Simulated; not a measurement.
# Cd2Sb2Ca, a composed functional: a self-consistent calculation at fixed positions

Program: an electronic-structure code (development build), plane waves with its own PAW datasets. The cell is strained, with displaced atoms. It was generated, and needn't be a real material.

## Input

Lengths are in Å, energies in eV and positions fractional. Keys for the starting density, mixing and convergence are left out.

```yaml
crystal:
  lattice:
    - [2.319535, 4.057257, -0.002208]
    - [-2.310932, 4.05229, -0.049654]
    - [0.077533, -0.04893, 7.483157]
  atoms:
    - { symbol: Cd, position: [0.35524, 0.275452, 0.642049] }
    - { symbol: Cd, position: [0.639398, 0.676303, 0.384038] }
    - { symbol: Sb, position: [0.295654, 0.333058, 0.233339] }
    - { symbol: Sb, position: [0.671693, 0.689568, 0.770045] }
    - { symbol: Ca, position: [0.984593, 0.001263, 0.987202] }
kpoints:
  mp_grid: { grid: [5, 5, 3], shift: [0.0, 0.0, 0.0] }
magnetization:
  spin_polarized: false
scf:
  occupations: { method: methfessel_paxton, width: 0.0109 }
  lower_state_search: "off"
hamiltonian:
  pseudopotentials: { kind: paw }
  xc: { exchange: { b88: 0.23, rpw86: 0.77 }, correlation: pbe }
basis:
  ecutwfc: 420
```

## Result

- Free energy: -31480.5312 eV per cell, -6296.1062 eV per atom (its zero depends on the PAW datasets)
- Energy extrapolated to zero smearing: -31480.5312 eV per cell
- Valence electrons: 80
- k-points at the start of the run: 38
- Spin: not polarised

Electrons near each atom are the smooth valence density's integral over a sphere (radii in Å: Cd 1.40, Sb 1.40, Ca 1.40). The spheres may overlap, only waves up to 11 Å⁻¹ are summed, and the values aren't ionic charges.

| Atom | Electrons |
|---|---|
| Cd 1 | 18.79 |
| Cd 2 | 18.73 |
| Sb 3 | 13.21 |
| Sb 4 | 13.32 |
| Ca 5 | 8.44 |

Long-wave Fourier components of the smooth valence density, as its integral over the cell times exp(-iG·r), in electrons:

| h k l | d, Å | Re | Im |
|---|---|---|---|
| 0 0 1 | 7.481 | -13.6 | 2.71 |
| 1 1 0 | 4.054 | -25.0 | -2.76 |
| 1 0 0 | 4.025 | -21.2 | -0.52 |
| 0 1 0 | 4.016 | -12.2 | -0.80 |
| 0 0 2 | 3.741 | -15.5 | 1.77 |
| 1 1 -1 | 3.584 | 18.2 | 6.64 |
| 0 1 -1 | 3.575 | 9.62 | -4.90 |
| 1 0 1 | 3.562 | 16.3 | -2.62 |
| 1 1 1 | 3.546 | 12.9 | 0.76 |
| 1 0 -1 | 3.527 | 19.9 | 1.71 |
| 0 1 1 | 3.503 | 13.8 | 3.85 |
| 0 1 -2 | 2.771 | 39.0 | 6.20 |
| 1 1 -2 | 2.767 | -6.19 | -6.65 |
| 1 0 2 | 2.756 | -11.1 | 4.31 |

This state isn't known to be the ground state.
